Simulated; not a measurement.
# Cl6Bi2, PBE with spin-orbit coupling: a self-consistent calculation at fixed positions

Program: an electronic-structure code (development build), plane waves with its own PAW datasets. The cell is a known structure type with other elements put in, at an estimated volume. It was generated, and needn't be a real material.

## Input

Lengths are in Å, energies in eV and positions fractional. Keys for the starting density, mixing and convergence are left out.

```yaml
crystal:
  lattice:
    - [3.50494, 6.057373, 0.0]
    - [3.50494, -6.057373, 0.0]
    - [2.338925, 0.0, -6.196332]
  atoms:
    - { symbol: Cl, position: [0.224, 0.224, 0.798] }
    - { symbol: Cl, position: [0.776, 0.776, 0.202] }
    - { symbol: Cl, position: [0.962, 0.6, 0.736] }
    - { symbol: Cl, position: [0.4, 0.038, 0.264] }
    - { symbol: Cl, position: [0.038, 0.4, 0.264] }
    - { symbol: Cl, position: [0.6, 0.962, 0.736] }
    - { symbol: Bi, position: [0.175, 0.825, 0.0] }
    - { symbol: Bi, position: [0.825, 0.175, 0.0] }
kpoints:
  mp_grid: { grid: [3, 3, 3], shift: [0.5, 0.5, 0.5] }
magnetization:
  noncollinear: true
  spin_orbit: true
scf:
  occupations: { method: methfessel_paxton, width: 0.2848 }
hamiltonian:
  pseudopotentials: { kind: paw_fr }
  xc: pbe
basis:
  ecutwfc: 420
```

## Result

- Free energy: -31360.7859 eV per cell, -3920.0982 eV per atom (its zero depends on the PAW datasets)
- Energy extrapolated to zero smearing: -31360.7859 eV per cell
- Valence electrons: 72
- k-points at the start of the run: 10
- Spin: spinor wavefunctions, with every site's spin moment under 0.01 μB

Electrons near each atom are the smooth valence density's integral over a sphere (radii in Å: Cl 1.28, Bi 1.40). The spheres may overlap, only waves up to 11 Å⁻¹ are summed, and the values aren't ionic charges.

| Atom | Electrons |
|---|---|
| Cl 1 | 6.18 |
| Cl 2 | 6.18 |
| Cl 3 | 6.17 |
| Cl 4 | 6.17 |
| Cl 5 | 6.17 |
| Cl 6 | 6.17 |
| Bi 7 | 12.61 |
| Bi 8 | 12.61 |

Long-wave Fourier components of the smooth valence density, as the integral over the cell of the density times exp(-iG·r), in electrons:

| h k l | d, Å | Re | Im |
|---|---|---|---|
| 0 0 1 | 6.196 | 26.1 | 0.00 |
| 1 -1 0 | 6.057 | -17.8 | 0.00 |
| 0 1 0 | 5.767 | 14.6 | 0.00 |
| 1 0 0 | 5.767 | 14.6 | 0.00 |
| 0 1 1 | 5.081 | 12.0 | 0.00 |
| 1 0 1 | 5.081 | 12.0 | 0.00 |
| 1 -1 1 | 4.332 | -8.11 | 0.00 |
| 1 -1 -1 | 4.332 | -8.11 | 0.00 |
| 0 1 -1 | 3.689 | 7.84 | 0.00 |
| 1 0 -1 | 3.689 | 7.84 | 0.00 |
| 1 1 1 | 3.445 | 13.0 | 0.00 |
| 1 -2 0 | 3.439 | -19.2 | 0.00 |
| 2 -1 0 | 3.439 | -19.2 | 0.00 |
| 1 1 0 | 3.279 | -4.91 | 0.00 |

This state isn't known to be the ground state.
